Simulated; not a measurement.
# Mo2Ge4, a composed functional: a self-consistent calculation at fixed positions

Program: an electronic-structure code (development build), plane waves with its own PAW datasets. The cell is a known structure type with other elements put in, at an estimated volume. It was generated, and needn't be a real material.

## Input

Lengths are in Å, energies in eV and positions fractional. Keys for the starting density, mixing and convergence are left out.

```yaml
crystal:
  lattice:
    - [0.0, 3.187886, 0.0]
    - [4.379479, -1.593943, 0.0]
    - [-0.72507, 1.593943, -6.498776]
  atoms:
    - { symbol: Mo, position: [0.8452, 0.3922, 0.7018] }
    - { symbol: Mo, position: [0.1548, 0.6078, 0.2982] }
    - { symbol: Ge, position: [0.1665, 0.2568, 0.9688] }
    - { symbol: Ge, position: [0.8785, 0.7432, 0.0312] }
    - { symbol: Ge, position: [0.5933, 0.8021, 0.6067] }
    - { symbol: Ge, position: [0.3979, 0.1979, 0.3933] }
kpoints:
  mp_grid: { grid: [6, 4, 3], shift: [0.0, 0.5, 0.5] }
magnetization:
  spin_polarized: false
scf:
  occupations: { method: fermi_dirac }
  lower_state_search: "off"
hamiltonian:
  pseudopotentials: { kind: paw }
  xc: { exchange: r2scan, correlation: pbesol }
basis:
  ecutwfc: 500
```

## Result

- Free energy: -27180.8410 eV per cell, -4530.1402 eV per atom (its zero depends on the PAW datasets)
- Energy extrapolated to zero smearing: -27180.7763 eV per cell
- Valence electrons: 84
- k-points at the start of the run: 36
- Spin: not polarised

Electrons near each atom are the smooth valence density's integral over a sphere (radii in Å: Mo 1.40, Ge 1.40). The spheres may overlap, only waves up to 11 Å⁻¹ are summed, and the values aren't ionic charges.

| Atom | Electrons |
|---|---|
| Mo 1 | 13.12 |
| Mo 2 | 13.12 |
| Ge 3 | 13.50 |
| Ge 4 | 13.50 |
| Ge 5 | 13.37 |
| Ge 6 | 13.37 |

Long-wave Fourier components of the smooth valence density, as its integral over the cell times exp(-iG·r), in electrons:

| h k l | d, Å | Re | Im |
|---|---|---|---|
| 0 0 1 | 6.499 | -2.25 | 0.00 |
| 0 1 0 | 4.353 | -9.85 | 0.00 |
| 0 1 -1 | 3.817 | -4.85 | 0.00 |
| 0 1 1 | 3.444 | 0.39 | 0.00 |
| 0 0 2 | 3.249 | 9.46 | 0.00 |
| 1 0 0 | 2.942 | 4.62 | -2.11 |
| 1 -1 1 | 2.942 | 4.63 | -2.11 |
| 1 0 1 | 2.893 | 5.35 | -1.89 |
| 1 -1 0 | 2.893 | 5.35 | -1.89 |
| 0 1 -2 | 2.754 | -9.43 | 0.00 |
| 1 0 -1 | 2.508 | 32.8 | -0.61 |
| 1 -1 2 | 2.508 | 32.8 | -0.61 |
| 0 1 2 | 2.475 | 26.5 | 0.00 |
| 1 0 2 | 2.420 | 21.0 | -1.92 |

This state isn't known to be the ground state.
